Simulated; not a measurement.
# Sc2NaAlF6, a composed functional: a self-consistent calculation at fixed positions

Program: an electronic-structure code (development build), plane waves with its own PAW datasets. The cell is a known structure type with other elements put in, then strained and with its atoms displaced. It was generated, and needn't be a real material.

## Input

Lengths are in Å, energies in eV and positions fractional. Keys for the starting density, mixing and convergence are left out.

```yaml
crystal:
  lattice:
    - [0.009983, 3.734977, 3.755715]
    - [3.723281, 0.001199, 3.764498]
    - [3.744135, 3.764615, -0.019655]
  atoms:
    - { symbol: Sc, position: [0.238219, 0.255401, 0.253746] }
    - { symbol: Sc, position: [0.759404, 0.762423, 0.724446] }
    - { symbol: Na, position: [0.485446, 0.522862, 0.500437] }
    - { symbol: Al, position: [0.998592, 0.022095, 0.985581] }
    - { symbol: F, position: [0.772954, 0.220842, 0.220273] }
    - { symbol: F, position: [0.217357, 0.786387, 0.212627] }
    - { symbol: F, position: [0.198463, 0.77441, 0.788078] }
    - { symbol: F, position: [0.769212, 0.215993, 0.787615] }
    - { symbol: F, position: [0.235153, 0.186004, 0.782807] }
    - { symbol: F, position: [0.765613, 0.791781, 0.207668] }
kpoints:
  mp_grid: { grid: [4, 4, 4], shift: [0.0, 0.0, 0.0] }
magnetization:
  spin_polarized: false
scf:
  occupations: { method: fermi_dirac, width: 0.0181 }
  lower_state_search: "off"
hamiltonian:
  pseudopotentials: { kind: paw }
  xc: { exchange: rpw86, correlation: pbe }
basis:
  ecutwfc: 420
```

## Result

- Free energy: -11249.7098 eV per cell, -1124.9710 eV per atom (its zero depends on the PAW datasets)
- Energy extrapolated to zero smearing: -11249.7043 eV per cell
- Valence electrons: 76
- k-points at the start of the run: 36
- Spin: not polarised

Electrons near each atom are the smooth valence density's integral over a sphere (radii in Å: Sc 1.40, Na 1.40, Al 1.40, F 0.96). The spheres may overlap, only waves up to 11 Å⁻¹ are summed, and the values aren't ionic charges.

| Atom | Electrons |
|---|---|
| Sc 1 | 9.57 |
| Sc 2 | 9.57 |
| Na 3 | 8.98 |
| Al 4 | 9.08 |
| F 5 | 6.86 |
| F 6 | 6.85 |
| F 7 | 6.87 |
| F 8 | 6.87 |
| F 9 | 6.91 |
| F 10 | 6.83 |

Long-wave Fourier components of the smooth valence density, as its integral over the cell times exp(-iG·r), in electrons:

| h k l | d, Å | Re | Im |
|---|---|---|---|
| 0 0 1 | 4.356 | 0.64 | 0.06 |
| 1 1 1 | 4.326 | 0.21 | 0.83 |
| 0 1 0 | 4.324 | 2.98 | 1.19 |
| 1 0 0 | 4.311 | 0.99 | -0.34 |
| 1 1 0 | 3.770 | 6.07 | 1.15 |
| 1 0 1 | 3.749 | 5.85 | 0.23 |
| 0 1 1 | 3.729 | 5.81 | -0.08 |
| 0 1 -1 | 2.668 | 10.4 | -2.28 |
| 1 0 -1 | 2.655 | 9.30 | -0.48 |
| 1 1 2 | 2.655 | 9.22 | 1.16 |
| 2 1 1 | 2.648 | 8.80 | 0.55 |
| 1 2 1 | 2.647 | 9.77 | -3.84 |
| 1 -1 0 | 2.633 | 8.91 | 0.37 |
| 1 1 -1 | 2.278 | -4.42 | 0.27 |

This state isn't known to be the ground state.
